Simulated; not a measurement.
# Li2Eu2P2Se7S, PBE: a self-consistent calculation at fixed positions

Program: an electronic-structure code (development build), plane waves with its own PAW datasets. The cell is a crystal's, with a point defect. It was generated, and needn't be a real material.

## Input

Lengths are in Å, energies in eV and positions fractional. Keys for the starting density, mixing and convergence are left out.

```yaml
crystal:
  lattice:
    - [-10.556634, -0.107697, -0.140231]
    - [-0.010002, -5.230631, 3.187927]
    - [0.096224, 5.334394, 3.354382]
  atoms:
    - { symbol: Li, position: [0.503487, 0.593221, 0.631133] }
    - { symbol: Li, position: [0.990521, 0.608712, 0.612786] }
    - { symbol: Eu, position: [0.520209, 0.103425, 0.116853] }
    - { symbol: Eu, position: [0.999467, 0.125706, 0.123211] }
    - { symbol: P, position: [0.23913, 0.426526, 0.876449] }
    - { symbol: P, position: [0.758686, 0.897144, 0.450851] }
    - { symbol: Se, position: [0.740507, 0.9237, 0.812561] }
    - { symbol: S, position: [0.264291, 0.813848, 0.93574] }
    - { symbol: Se, position: [0.25178, 0.426502, 0.233288] }
    - { symbol: Se, position: [0.753337, 0.248308, 0.446797] }
    - { symbol: Se, position: [0.597707, 0.691671, 0.225169] }
    - { symbol: Se, position: [0.430509, 0.167883, 0.654923] }
    - { symbol: Se, position: [0.93652, 0.67542, 0.205831] }
    - { symbol: Se, position: [0.059789, 0.212803, 0.674629] }
kpoints:
  mp_grid: { grid: [2, 4, 3], shift: [0.0, 0.5, 0.5] }
magnetization:
  spin_polarized: false
scf:
  occupations: { method: fermi_dirac }
  lower_state_search: "off"
hamiltonian:
  pseudopotentials: { kind: paw }
  xc: pbe
basis:
  ecutwfc: 420
```

## Result

- Free energy: -58636.2792 eV per cell, -4188.3057 eV per atom (its zero depends on the PAW datasets)
- Energy extrapolated to zero smearing: -58635.3637 eV per cell
- Valence electrons: 168
- k-points at the start of the run: 12
- Spin: not polarised

Electrons near each atom are the smooth valence density's integral over a sphere (radii in Å: Li 1.40, Eu 1.40, P 1.39, Se 1.40, S 1.32). The spheres may overlap, only waves up to 11 Å⁻¹ are summed, and the values aren't ionic charges.

| Atom | Electrons |
|---|---|
| Li 1 | 2.36 |
| Li 2 | 2.41 |
| Eu 3 | 14.68 |
| Eu 4 | 14.68 |
| P 5 | 4.59 |
| P 6 | 4.98 |
| Se 7 | 15.11 |
| S 8 | 5.21 |
| Se 9 | 15.02 |
| Se 10 | 15.15 |
| Se 11 | 15.11 |
| Se 12 | 14.85 |
| Se 13 | 14.93 |
| Se 14 | 15.00 |

Long-wave Fourier components of the smooth valence density, as its integral over the cell times exp(-iG·r), in electrons:

| h k l | d, Å | Re | Im |
|---|---|---|---|
| 1 0 0 | 10.552 | 1.35 | 14.7 |
| 0 0 1 | 5.638 | 5.53 | -21.4 |
| 0 1 0 | 5.483 | 17.2 | -24.5 |
| 0 1 -1 | 5.280 | -6.59 | -5.22 |
| 2 0 0 | 5.276 | 11.6 | -5.10 |
| 1 0 -1 | 5.042 | -5.03 | -7.76 |
| 1 0 1 | 4.906 | 7.83 | -10.6 |
| 1 -1 0 | 4.888 | 12.2 | 23.0 |
| 1 1 0 | 4.842 | -25.6 | 17.0 |
| 1 1 -1 | 4.759 | -10.2 | 7.23 |
| 1 -1 1 | 4.685 | 5.34 | 5.59 |
| 2 0 -1 | 3.917 | 14.6 | 4.05 |
| 2 -1 0 | 3.824 | 11.6 | 7.99 |
| 2 0 1 | 3.791 | 7.45 | -11.8 |

This state isn't known to be the ground state.
